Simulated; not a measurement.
# Co2Pt2Sm, BLYP: a self-consistent calculation at fixed positions

Program: an electronic-structure code (development build), plane waves with its own PAW datasets. The cell is a slab in vacuum. It was generated, and needn't be a real material.

## Input

Lengths are in Å, energies in eV and positions fractional. Keys for the starting density, mixing and convergence are left out.

```yaml
crystal:
  lattice:
    - [5.58338, 0.0, 0.0]
    - [-0.047341, -5.870696, 0.0]
    - [0.0, 0.0, 18.24326479]
  atoms:
    - { symbol: Co, position: [0.957268, 0.759554, 0.53407463], spin: 3.0 }
    - { symbol: Co, position: [0.3184, 0.755943, 0.46592538], spin: -3.0 }
    - { symbol: Pt, position: [0.636668, 0.00215, 0.49972514] }
    - { symbol: Pt, position: [0.633918, 0.506033, 0.5007398] }
    - { symbol: Sm, position: [0.138662, 0.253033, 0.50102923], spin: 5.0 }
kpoints:
  mp_grid: { grid: [3, 3, 1], shift: [0.0, 0.0, 0.0] }
magnetization:
  spin_polarized: true
scf:
  occupations: { method: fermi_dirac, width: 0.0126 }
hamiltonian:
  pseudopotentials: { kind: paw }
  xc: blyp
efield:
  axis: 3
  dipole_correction: true
  amplitude: 0.255
basis:
  ecutwfc: 420
```

## Result

- Free energy: -43629.9464 eV per cell, -8725.9893 eV per atom (its zero depends on the PAW datasets)
- Energy extrapolated to zero smearing: -43629.9448 eV per cell
- Valence electrons: 86
- k-points at the start of the run: 5
- Spin: collinear
- Total spin moment of the cell: about 1.1 μB

Electrons near each atom are the smooth valence density's integral over a sphere (radii in Å: Co 1.39, Pt 1.40, Sm 1.40). The spheres may overlap, only waves up to 11 Å⁻¹ are summed, and the values aren't ionic charges. The spin moments are the program's own, from other spheres that don't overlap.

| Atom | Electrons | Spin moment, μB |
|---|---|---|
| Co 1 | 16.49 | -1.96 |
| Co 2 | 16.53 | -1.96 |
| Pt 3 | 16.93 | -0.33 |
| Pt 4 | 16.92 | -0.32 |
| Sm 5 | 13.70 | 5.66 |

Long-wave Fourier components of the smooth valence density, as its integral over the cell times exp(-iG·r), in electrons:

| h k l | d, Å | Re | Im |
|---|---|---|---|
| 0 0 1 | 18.243 | -84.0 | 0.10 |
| 0 0 2 | 9.122 | 78.4 | -0.21 |
| 0 0 3 | 6.081 | -70.1 | 0.33 |
| 0 1 0 | 5.871 | 1.28 | 18.4 |
| 0 1 1 | 5.588 | -1.15 | -17.7 |
| 0 1 -1 | 5.588 | -1.32 | -17.6 |
| 1 0 0 | 5.583 | -3.95 | 3.76 |
| 1 0 1 | 5.339 | 0.29 | 0.57 |
| 1 0 -1 | 5.339 | 7.71 | -8.24 |
| 0 1 2 | 4.937 | 0.94 | 15.5 |
| 0 1 -2 | 4.937 | 1.27 | 15.4 |
| 1 0 2 | 4.762 | 2.91 | -4.34 |
| 1 0 -2 | 4.762 | -11.2 | 12.5 |
| 0 0 4 | 4.561 | 59.9 | -0.43 |

This state isn't known to be the ground state. An open f shell has many self-consistent states, and a run often ends in a higher one.
